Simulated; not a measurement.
# Br2N2Zr2, PBE: a self-consistent calculation at fixed positions

Program: an electronic-structure code (development build), plane waves with its own PAW datasets. The cell is a known structure type with other elements put in, at an estimated volume. It was generated, and needn't be a real material.

## Input

Lengths are in Å, energies in eV and positions fractional. Keys for the starting density, mixing and convergence are left out.

```yaml
crystal:
  lattice:
    - [3.98569, 0.0, 0.0]
    - [0.0, 3.447745, 0.0]
    - [0.0, 0.0, 8.36932]
  atoms:
    - { symbol: Br, position: [0.25, 0.25, 0.3393] }
    - { symbol: Br, position: [0.75, 0.75, 0.6607] }
    - { symbol: "N", position: [0.25, 0.25, 0.959] }
    - { symbol: "N", position: [0.75, 0.75, 0.041] }
    - { symbol: Zr, position: [0.25, 0.75, 0.1] }
    - { symbol: Zr, position: [0.75, 0.25, 0.9] }
kpoints:
  mp_grid: { grid: [5, 5, 2], shift: [0.5, 0.0, 0.0] }
magnetization:
  spin_polarized: false
scf:
  occupations: { method: fermi_dirac, width: 0.0626 }
  lower_state_search: "off"
hamiltonian:
  pseudopotentials: { kind: paw }
  xc: pbe
basis:
  ecutwfc: 420
```

## Result

- Free energy: -14711.0159 eV per cell, -2451.8360 eV per atom (its zero depends on the PAW datasets)
- Energy extrapolated to zero smearing: -14711.0159 eV per cell
- Valence electrons: 48
- k-points at the start of the run: 18
- Spin: not polarised

Electrons near each atom are the smooth valence density's integral over a sphere (radii in Å: Br 1.40, N 1.02, Zr 1.40). The spheres may overlap, only waves up to 11 Å⁻¹ are summed, and the values aren't ionic charges.

| Atom | Electrons |
|---|---|
| Br 1 | 6.20 |
| Br 2 | 6.20 |
| N 3 | 5.17 |
| N 4 | 5.17 |
| Zr 5 | 10.66 |
| Zr 6 | 10.66 |

Long-wave Fourier components of the smooth valence density, as its integral over the cell times exp(-iG·r), in electrons:

| h k l | d, Å | Re | Im |
|---|---|---|---|
| 0 0 1 | 8.369 | 19.9 | 0.00 |
| 0 0 2 | 4.185 | 8.46 | 0.00 |
| 1 0 1 | 3.599 | -12.7 | 0.00 |
| 1 0 -1 | 3.599 | 12.7 | 0.00 |
| 0 1 1 | 3.188 | 3.76 | 0.00 |
| 0 1 -1 | 3.188 | -3.76 | 0.00 |
| 1 0 2 | 2.886 | -2.68 | 0.00 |
| 1 0 -2 | 2.886 | 2.68 | 0.00 |
| 0 0 3 | 2.790 | 6.48 | 0.00 |
| 0 1 2 | 2.661 | 16.8 | 0.00 |
| 0 1 -2 | 2.661 | -16.8 | 0.00 |
| 1 1 0 | 2.607 | -0.53 | 0.00 |
| 1 -1 0 | 2.607 | 0.53 | 0.00 |
| 1 1 1 | 2.490 | 3.76 | 0.00 |

This state isn't known to be the ground state.
